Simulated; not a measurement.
# WBa2ZnO6, PBE: a self-consistent calculation at fixed positions

Program: an electronic-structure code (development build), plane waves with its own PAW datasets. The cell is strained, with displaced atoms. It was generated, and needn't be a real material.

## Input

Lengths are in Å, energies in eV and positions fractional. Keys for the starting density, mixing and convergence are left out.

```yaml
crystal:
  lattice:
    - [-0.026383, 3.962547, 4.113041]
    - [4.087571, -0.024801, 4.11146]
    - [4.020049, 3.893443, 0.042721]
  atoms:
    - { symbol: W, position: [0.010055, 0.996301, 0.998942] }
    - { symbol: Ba, position: [0.254619, 0.250588, 0.234792] }
    - { symbol: Ba, position: [0.743315, 0.755726, 0.752102] }
    - { symbol: Zn, position: [0.514916, 0.495441, 0.507974] }
    - { symbol: O, position: [0.776082, 0.219933, 0.237507] }
    - { symbol: O, position: [0.224922, 0.777592, 0.227437] }
    - { symbol: O, position: [0.23075, 0.772457, 0.780824] }
    - { symbol: O, position: [0.789309, 0.213657, 0.777601] }
    - { symbol: O, position: [0.221681, 0.223069, 0.778504] }
    - { symbol: O, position: [0.772335, 0.771839, 0.235262] }
kpoints:
  mp_grid: { grid: [4, 4, 4], shift: [0.5, 0.0, 0.5] }
magnetization:
  spin_polarized: false
scf:
  occupations: { method: fermi_dirac, width: 0.01 }
  lower_state_search: "off"
hamiltonian:
  pseudopotentials: { kind: paw }
  xc: pbe
basis:
  ecutwfc: 420
```

## Result

- Free energy: -29014.6863 eV per cell, -2901.4686 eV per atom (its zero depends on the PAW datasets)
- Energy extrapolated to zero smearing: -29014.6863 eV per cell
- Valence electrons: 82
- k-points at the start of the run: 32
- Spin: not polarised

Electrons near each atom are the smooth valence density's integral over a sphere (radii in Å: W 1.40, Ba 1.40, Zn 1.40, O 0.95). The spheres may overlap, only waves up to 11 Å⁻¹ are summed, and the values aren't ionic charges.

| Atom | Electrons |
|---|---|
| W 1 | 15.08 |
| Ba 2 | 7.42 |
| Ba 3 | 7.42 |
| Zn 4 | 11.15 |
| O 5 | 5.78 |
| O 6 | 5.88 |
| O 7 | 5.84 |
| O 8 | 5.90 |
| O 9 | 5.84 |
| O 10 | 5.78 |

Long-wave Fourier components of the smooth valence density, as its integral over the cell times exp(-iG·r), in electrons:

| h k l | d, Å | Re | Im |
|---|---|---|---|
| 1 0 0 | 4.693 | 5.20 | 0.24 |
| 0 1 0 | 4.689 | 5.98 | 0.08 |
| 1 1 1 | 4.650 | 5.10 | 0.62 |
| 0 0 1 | 4.585 | 5.38 | 0.35 |
| 1 1 0 | 4.090 | 19.1 | -1.36 |
| 0 1 1 | 4.066 | 19.1 | 0.02 |
| 1 0 1 | 3.939 | 19.2 | -2.85 |
| 1 2 1 | 2.899 | 13.5 | -0.58 |
| 1 0 -1 | 2.869 | 13.1 | -2.15 |
| 1 -1 0 | 2.863 | 13.5 | -0.43 |
| 2 1 1 | 2.853 | 13.2 | -2.26 |
| 0 1 -1 | 2.822 | 13.0 | 0.24 |
| 1 1 2 | 2.797 | 12.7 | -0.21 |
| 0 2 1 | 2.467 | -2.59 | 0.34 |

This state isn't known to be the ground state.
